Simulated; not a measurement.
# GaAl, PBE: a self-consistent calculation at fixed positions

Program: an electronic-structure code (development build), plane waves with its own PAW datasets. The cell is a known structure type with other elements put in, at an estimated volume. It was generated, and needn't be a real material.

## Input

Lengths are in Å, energies in eV and positions fractional. Keys for the starting density, mixing and convergence are left out.

```yaml
crystal:
  lattice:
    - [0.0, 3.498822, 0.0]
    - [3.498822, 0.0, 0.0]
    - [1.749411, 1.749411, -2.746316]
  atoms:
    - { symbol: Ga, position: [0.414, 0.414, 0.172] }
    - { symbol: Al, position: [0.0, 0.0, 0.0] }
kpoints:
  mp_grid: { grid: [6, 6, 7], shift: [0.5, 0.5, 0.0] }
magnetization:
  spin_polarized: false
scf:
  occupations: { method: cold, width: 0.0757 }
  lower_state_search: "off"
hamiltonian:
  pseudopotentials: { kind: paw }
  xc: pbe
basis:
  ecutwfc: 420
```

## Result

- Free energy: -4319.4791 eV per cell, -2159.7396 eV per atom (its zero depends on the PAW datasets)
- Energy extrapolated to zero smearing: -4319.4788 eV per cell
- Valence electrons: 16
- k-points at the start of the run: 75
- Spin: not polarised

Electrons near each atom are the smooth valence density's integral over a sphere (radii in Å: Ga 1.40, Al 1.40). The spheres may overlap, only waves up to 11 Å⁻¹ are summed, and the values aren't ionic charges.

| Atom | Electrons |
|---|---|
| Ga 1 | 12.38 |
| Al 2 | 2.34 |

Long-wave Fourier components of the smooth valence density, as its integral over the cell times exp(-iG·r), in electrons:

| h k l | d, Å | Re | Im |
|---|---|---|---|
| 0 1 0 | 2.951 | -7.25 | -4.67 |
| 0 1 1 | 2.951 | -7.25 | 4.68 |
| 1 0 0 | 2.951 | -7.25 | -4.67 |
| 1 0 1 | 2.951 | -7.25 | 4.68 |
| 0 0 1 | 2.746 | 4.34 | -7.59 |
| 1 1 1 | 2.474 | 8.13 | 0.00 |
| 1 -1 0 | 2.474 | 8.13 | 0.00 |
| 1 1 0 | 1.838 | 2.86 | 5.65 |
| 1 1 2 | 1.838 | 2.86 | -5.66 |
| 1 -1 1 | 1.838 | 2.86 | -5.66 |
| 1 -1 -1 | 1.838 | 2.86 | 5.66 |
| 0 2 1 | 1.749 | 6.00 | 0.00 |
| 2 0 1 | 1.749 | 6.00 | 0.00 |
| 0 1 2 | 1.622 | 0.15 | 5.75 |

This state isn't known to be the ground state.
